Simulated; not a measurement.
# Co2Ti2, PBEsol: a self-consistent calculation at fixed positions

Program: an electronic-structure code (development build), plane waves with its own PAW datasets. The cell is a known structure type with other elements put in, at an estimated volume. It was generated, and needn't be a real material.

## Input

Lengths are in Å, energies in eV and positions fractional. Keys for the starting density, mixing and convergence are left out.

```yaml
crystal:
  lattice:
    - [4.68263803, 0.0, 0.0]
    - [0.0, 4.26523237, 0.0]
    - [-0.34608197, 0.0, 2.90229269]
  atoms:
    - { symbol: Co, position: [0.193, 0.75, 0.0525], spin: 3, spin_axis: [-0.36617, 0.92916, 0.05082] }
    - { symbol: Co, position: [0.807, 0.25, 0.9475], spin: 3, spin_axis: [0.0247, 0.98594, 0.16525] }
    - { symbol: Ti, position: [0.279, 0.25, 0.5274], spin: 1, spin_axis: [0.05544, 0.86858, -0.49243] }
    - { symbol: Ti, position: [0.721, 0.75, 0.4726], spin: 1, spin_axis: [-0.5741, 0.78449, -0.23449] }
kpoints:
  mp_grid: { grid: [4, 4, 6], shift: [0.5, 0.0, 0.5] }
magnetization:
  noncollinear: true
  spin_orbit: false
scf:
  occupations: { method: fermi_dirac }
hamiltonian:
  pseudopotentials: { kind: paw }
  xc: pbesol
basis:
  ecutwfc: 420
```

## Result

- Free energy: -15134.8833 eV per cell, -3783.7208 eV per atom (its zero depends on the PAW datasets)
- Energy extrapolated to zero smearing: -15134.8240 eV per cell
- Valence electrons: 58
- k-points at the start of the run: 72
- Spin: spinor wavefunctions, with every site's spin moment under 0.01 μB

Electrons near each atom are the smooth valence density's integral over a sphere (radii in Å: Co 1.39, Ti 1.40). The spheres may overlap, only waves up to 11 Å⁻¹ are summed, and the values aren't ionic charges.

| Atom | Electrons |
|---|---|
| Co 1 | 16.74 |
| Co 2 | 16.74 |
| Ti 3 | 11.01 |
| Ti 4 | 11.01 |

Long-wave Fourier components of the smooth valence density, as its integral over the cell times exp(-iG·r), in electrons:

| h k l | d, Å | Re | Im |
|---|---|---|---|
| 1 0 0 | 4.650 | 7.00 | 0.00 |
| 1 1 0 | 3.143 | 9.37 | 0.00 |
| 1 -1 0 | 3.143 | -9.37 | 0.00 |
| 0 0 1 | 2.902 | 9.53 | 0.00 |
| 1 0 -1 | 2.604 | 14.9 | 0.00 |
| 0 1 1 | 2.400 | 9.17 | 0.00 |
| 0 1 -1 | 2.400 | -9.17 | 0.00 |
| 1 0 1 | 2.341 | 4.52 | 0.00 |
| 2 0 0 | 2.325 | -26.9 | 0.00 |
| 1 1 -1 | 2.223 | 26.9 | 0.00 |
| 1 -1 -1 | 2.223 | -26.9 | 0.00 |
| 0 2 0 | 2.133 | -30.4 | 0.00 |
| 1 1 1 | 2.052 | 28.7 | 0.00 |
| 1 -1 1 | 2.052 | -28.7 | 0.00 |

This state isn't known to be the ground state.
